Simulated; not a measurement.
# HgAgYb2Cl6, PBE: a self-consistent calculation at fixed positions

Program: an electronic-structure code (development build), plane waves with its own PAW datasets. The cell is a known structure type with other elements put in, then strained and with its atoms displaced. It was generated, and needn't be a real material.

## Input

Lengths are in Å, energies in eV and positions fractional. Keys for the starting density, mixing and convergence are left out.

```yaml
crystal:
  lattice:
    - [0.059345, 5.189386, 5.070795]
    - [4.797256, 0.092246, 5.037894]
    - [4.89477, 5.253998, -0.005267]
  atoms:
    - { symbol: Hg, position: [0.999524, 0.004283, 0.992077] }
    - { symbol: Ag, position: [0.518056, 0.504842, 0.500782] }
    - { symbol: Yb, position: [0.752115, 0.749659, 0.751388] }
    - { symbol: Yb, position: [0.261456, 0.263304, 0.242477] }
    - { symbol: Cl, position: [0.748463, 0.768657, 0.229849] }
    - { symbol: Cl, position: [0.252726, 0.257763, 0.756129] }
    - { symbol: Cl, position: [0.272409, 0.742942, 0.755152] }
    - { symbol: Cl, position: [0.743427, 0.267294, 0.224638] }
    - { symbol: Cl, position: [0.730229, 0.223666, 0.791326] }
    - { symbol: Cl, position: [0.293678, 0.753231, 0.235864] }
kpoints:
  mp_grid: { grid: [3, 3, 3], shift: [0.0, 0.5, 0.0] }
magnetization:
  spin_polarized: false
scf:
  occupations: { method: fermi_dirac }
  lower_state_search: "off"
hamiltonian:
  pseudopotentials: { kind: paw }
  xc: pbe
basis:
  ecutwfc: 420
```

## Result

- Free energy: -55478.9869 eV per cell, -5547.8987 eV per atom (its zero depends on the PAW datasets)
- Energy extrapolated to zero smearing: -55478.9521 eV per cell
- Valence electrons: 129
- k-points at the start of the run: 14
- Spin: not polarised

Electrons near each atom are the smooth valence density's integral over a sphere (radii in Å: Hg 1.40, Ag 1.40, Yb 1.40, Cl 1.28). The spheres may overlap, only waves up to 11 Å⁻¹ are summed, and the values aren't ionic charges.

| Atom | Electrons |
|---|---|
| Hg 1 | 18.81 |
| Ag 2 | 18.21 |
| Yb 3 | 21.86 |
| Yb 4 | 21.86 |
| Cl 5 | 6.29 |
| Cl 6 | 6.24 |
| Cl 7 | 6.34 |
| Cl 8 | 6.31 |
| Cl 9 | 6.28 |
| Cl 10 | 6.23 |

Long-wave Fourier components of the smooth valence density, as its integral over the cell times exp(-iG·r), in electrons:

| h k l | d, Å | Re | Im |
|---|---|---|---|
| 0 0 1 | 5.850 | 5.84 | 0.89 |
| 1 1 1 | 5.840 | 1.73 | 2.90 |
| 1 0 0 | 5.748 | -4.20 | 2.19 |
| 0 1 0 | 5.698 | -0.71 | 0.20 |
| 1 0 1 | 5.173 | 3.23 | 2.29 |
| 1 1 0 | 5.057 | 2.98 | 0.67 |
| 0 1 1 | 4.814 | 3.15 | -0.23 |
| 2 1 1 | 3.626 | 55.4 | -5.98 |
| 0 1 -1 | 3.606 | 55.9 | -4.64 |
| 1 1 2 | 3.581 | 55.5 | -1.60 |
| 1 0 -1 | 3.501 | 54.3 | -2.93 |
| 1 2 1 | 3.473 | 54.2 | -4.84 |
| 1 -1 0 | 3.470 | 54.9 | 1.21 |
| 2 1 2 | 3.122 | 0.83 | 4.31 |

This state isn't known to be the ground state.
